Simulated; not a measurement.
# BiCl3Zr, PBE: a self-consistent calculation at fixed positions

Program: an electronic-structure code (development build), plane waves with its own PAW datasets. The cell is a known structure type with other elements put in, at an estimated volume. It was generated, and needn't be a real material.

## Input

Lengths are in Å, energies in eV and positions fractional. Keys for the starting density, mixing and convergence are left out.

```yaml
crystal:
  lattice:
    - [3.590468, 3.594735, 0.0]
    - [3.590468, -3.594735, 0.0]
    - [0.0, 0.0, -5.040066]
  atoms:
    - { symbol: Bi, position: [0.0, 0.0, 0.0] }
    - { symbol: Cl, position: [0.482, 0.038, 0.5] }
    - { symbol: Cl, position: [0.962, 0.518, 0.5] }
    - { symbol: Cl, position: [0.48, 0.52, 0.0] }
    - { symbol: Zr, position: [0.469, 0.531, 0.5] }
kpoints:
  mp_grid: { grid: [4, 4, 4], shift: [0.5, 0.5, 0.0] }
magnetization:
  spin_polarized: false
scf:
  occupations: { method: fermi_dirac, width: 0.0958 }
  lower_state_search: "off"
hamiltonian:
  pseudopotentials: { kind: paw }
  xc: pbe
basis:
  ecutwfc: 420
```

## Result

- Free energy: -19822.2044 eV per cell, -3964.4409 eV per atom (its zero depends on the PAW datasets)
- Energy extrapolated to zero smearing: -19822.1069 eV per cell
- Valence electrons: 48
- k-points at the start of the run: 18
- Spin: not polarised

Electrons near each atom are the smooth valence density's integral over a sphere (radii in Å: Bi 1.40, Cl 1.28, Zr 1.40). The spheres may overlap, only waves up to 11 Å⁻¹ are summed, and the values aren't ionic charges.

| Atom | Electrons |
|---|---|
| Bi 1 | 12.63 |
| Cl 2 | 6.26 |
| Cl 3 | 6.26 |
| Cl 4 | 6.28 |
| Zr 5 | 10.02 |

Long-wave Fourier components of the smooth valence density, as its integral over the cell times exp(-iG·r), in electrons:

| h k l | d, Å | Re | Im |
|---|---|---|---|
| 0 1 0 | 5.081 | -2.66 | 1.71 |
| 1 0 0 | 5.081 | -2.66 | -1.71 |
| 0 0 1 | 5.040 | -2.75 | 0.00 |
| 1 -1 0 | 3.595 | 11.8 | 0.73 |
| 1 1 0 | 3.591 | 12.0 | 0.00 |
| 0 1 1 | 3.578 | 11.9 | -0.27 |
| 0 1 -1 | 3.578 | 11.9 | -0.27 |
| 1 0 1 | 3.578 | 11.9 | 0.27 |
| 1 0 -1 | 3.578 | 11.9 | 0.27 |
| 1 -1 1 | 2.927 | 11.9 | 1.01 |
| 1 -1 -1 | 2.927 | 11.9 | 1.01 |
| 1 1 1 | 2.924 | 11.9 | 0.00 |
| 1 1 -1 | 2.924 | 11.9 | 0.00 |
| 0 2 0 | 2.540 | 18.3 | -4.27 |

This state isn't known to be the ground state.
